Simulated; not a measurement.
# Eu3Sb8, r2SCAN: a self-consistent calculation at fixed positions

Program: an electronic-structure code (development build), plane waves with its own PAW datasets. The cell is a known structure type with other elements put in, at an estimated volume. It was generated, and needn't be a real material.

## Input

Lengths are in Å, energies in eV and positions fractional. Keys for the starting density, mixing and convergence are left out.

```yaml
crystal:
  lattice:
    - [0.0, 4.84506962, 0.0]
    - [4.88161551, 0.0, 0.0]
    - [2.44080725, 2.42253481, -14.31372088]
  atoms:
    - { symbol: Eu, position: [0.0, 0.0, 0.0] }
    - { symbol: Sb, position: [0.097, 0.597, 0.806] }
    - { symbol: Sb, position: [0.903, 0.403, 0.194] }
    - { symbol: Sb, position: [0.254, 0.254, 0.492] }
    - { symbol: Sb, position: [0.746, 0.746, 0.508] }
    - { symbol: Sb, position: [0.193, 0.693, 0.614] }
    - { symbol: Sb, position: [0.807, 0.307, 0.386] }
    - { symbol: Sb, position: [0.448, 0.448, 0.104] }
    - { symbol: Sb, position: [0.552, 0.552, 0.896] }
    - { symbol: Eu, position: [0.352, 0.852, 0.296] }
    - { symbol: Eu, position: [0.648, 0.148, 0.704] }
kpoints:
  mp_grid: { grid: [4, 4, 2], shift: [0.0, 0.5, 0.0] }
magnetization:
  spin_polarized: false
scf:
  occupations: { method: fermi_dirac, width: 0.019 }
  lower_state_search: standard
hamiltonian:
  pseudopotentials: { kind: paw }
  xc: r2scan
basis:
  ecutwfc: 500
```

## Result

- Free energy: -78311.5167 eV per cell, -7119.2288 eV per atom (its zero depends on the PAW datasets)
- Energy extrapolated to zero smearing: -78311.4984 eV per cell
- Valence electrons: 171
- k-points at the start of the run: 16
- Spin: not polarised

Electrons near each atom are the smooth valence density's integral over a sphere (radii in Å: Eu 1.40, Sb 1.40). The spheres may overlap, only waves up to 11 Å⁻¹ are summed, and the values aren't ionic charges.

| Atom | Electrons |
|---|---|
| Eu 1 | 14.65 |
| Sb 2 | 13.24 |
| Sb 3 | 13.24 |
| Sb 4 | 13.14 |
| Sb 5 | 13.14 |
| Sb 6 | 13.21 |
| Sb 7 | 13.21 |
| Sb 8 | 13.20 |
| Sb 9 | 13.20 |
| Eu 10 | 14.66 |
| Eu 11 | 14.66 |

Long-wave Fourier components of the smooth valence density, as its integral over the cell times exp(-iG·r), in electrons:

| h k l | d, Å | Re | Im |
|---|---|---|---|
| 0 0 1 | 14.314 | -10.9 | 0.00 |
| 0 0 2 | 7.157 | 6.87 | 0.00 |
| 0 1 0 | 4.812 | -22.4 | 0.00 |
| 0 1 1 | 4.812 | -22.4 | 0.00 |
| 1 0 0 | 4.777 | 2.10 | 0.00 |
| 1 0 1 | 4.777 | 2.09 | 0.00 |
| 0 0 3 | 4.771 | -7.35 | 0.00 |
| 0 1 2 | 4.346 | 3.87 | 0.00 |
| 0 1 -1 | 4.346 | 3.86 | 0.00 |
| 1 0 2 | 4.320 | -1.06 | 0.00 |
| 1 0 -1 | 4.320 | -1.07 | 0.00 |
| 0 1 3 | 3.715 | 9.05 | 0.00 |
| 0 1 -2 | 3.715 | 9.05 | 0.00 |
| 1 0 3 | 3.699 | 10.9 | 0.00 |

This state isn't known to be the ground state.
